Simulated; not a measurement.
# Ca2Mn2Sb4, PBE: a self-consistent calculation at fixed positions

Program: an electronic-structure code (development build), plane waves with its own PAW datasets. The cell is a known structure type with other elements put in, then strained and with its atoms displaced. It was generated, and needn't be a real material.

## Input

Lengths are in Å, energies in eV and positions fractional. Keys for the starting density, mixing and convergence are left out.

```yaml
crystal:
  lattice:
    - [4.336004, 0.01883, -0.02779]
    - [0.01883, 4.331566, -0.034379]
    - [-0.068426, -0.084648, 10.870579]
  atoms:
    - { symbol: Ca, position: [0.964427, 0.498024, 0.729044] }
    - { symbol: Ca, position: [0.524513, 0.864945, 0.309279] }
    - { symbol: Mn, position: [0.959606, 0.045901, 0.988235] }
    - { symbol: Mn, position: [0.47577, 0.607056, 0.970428] }
    - { symbol: Sb, position: [0.997205, 0.99015, 0.502206] }
    - { symbol: Sb, position: [0.493906, 0.502406, 0.486494] }
    - { symbol: Sb, position: [0.968024, 0.435752, 0.177255] }
    - { symbol: Sb, position: [0.489035, 0.017192, 0.812512] }
kpoints:
  mp_grid: { grid: [4, 4, 2], shift: [0.0, 0.0, 0.0] }
magnetization:
  spin_polarized: false
scf:
  occupations: { method: fermi_dirac }
  lower_state_search: "off"
hamiltonian:
  pseudopotentials: { kind: paw }
  xc: pbe
basis:
  ecutwfc: 420
```

## Result

- Free energy: -37367.6309 eV per cell, -4670.9539 eV per atom (its zero depends on the PAW datasets)
- Energy extrapolated to zero smearing: -37367.4371 eV per cell
- Valence electrons: 110
- k-points at the start of the run: 20
- Spin: not polarised

Electrons near each atom are the smooth valence density's integral over a sphere (radii in Å: Ca 1.40, Mn 1.40, Sb 1.40). The spheres may overlap, only waves up to 11 Å⁻¹ are summed, and the values aren't ionic charges.

| Atom | Electrons |
|---|---|
| Ca 1 | 8.46 |
| Ca 2 | 8.70 |
| Mn 3 | 14.08 |
| Mn 4 | 14.11 |
| Sb 5 | 13.15 |
| Sb 6 | 13.24 |
| Sb 7 | 13.06 |
| Sb 8 | 13.21 |

Long-wave Fourier components of the smooth valence density, as the integral over the cell of the density times exp(-iG·r), in electrons:

| h k l | d, Å | Re | Im |
|---|---|---|---|
| 0 0 1 | 10.869 | 7.36 | 3.68 |
| 0 0 2 | 5.434 | 20.1 | 10.8 |
| 1 0 0 | 4.336 | -0.62 | 5.24 |
| 0 1 0 | 4.331 | 0.58 | 4.76 |
| 0 1 -1 | 4.045 | 0.12 | -9.27 |
| 1 0 -1 | 4.045 | -0.13 | 8.41 |
| 1 0 1 | 4.010 | 4.27 | -5.31 |
| 0 1 1 | 4.002 | 2.29 | 6.99 |
| 0 0 3 | 3.623 | -10.2 | 1.44 |
| 0 1 -2 | 3.413 | 11.9 | -11.0 |
| 1 0 -2 | 3.410 | -1.72 | 22.9 |
| 1 0 2 | 3.369 | 2.23 | -26.1 |
| 0 1 2 | 3.361 | -3.43 | 18.5 |
| 1 1 0 | 3.077 | 11.3 | -14.5 |

This state isn't known to be the ground state. Spin polarisation was switched off, and a magnetic state may lie much lower.
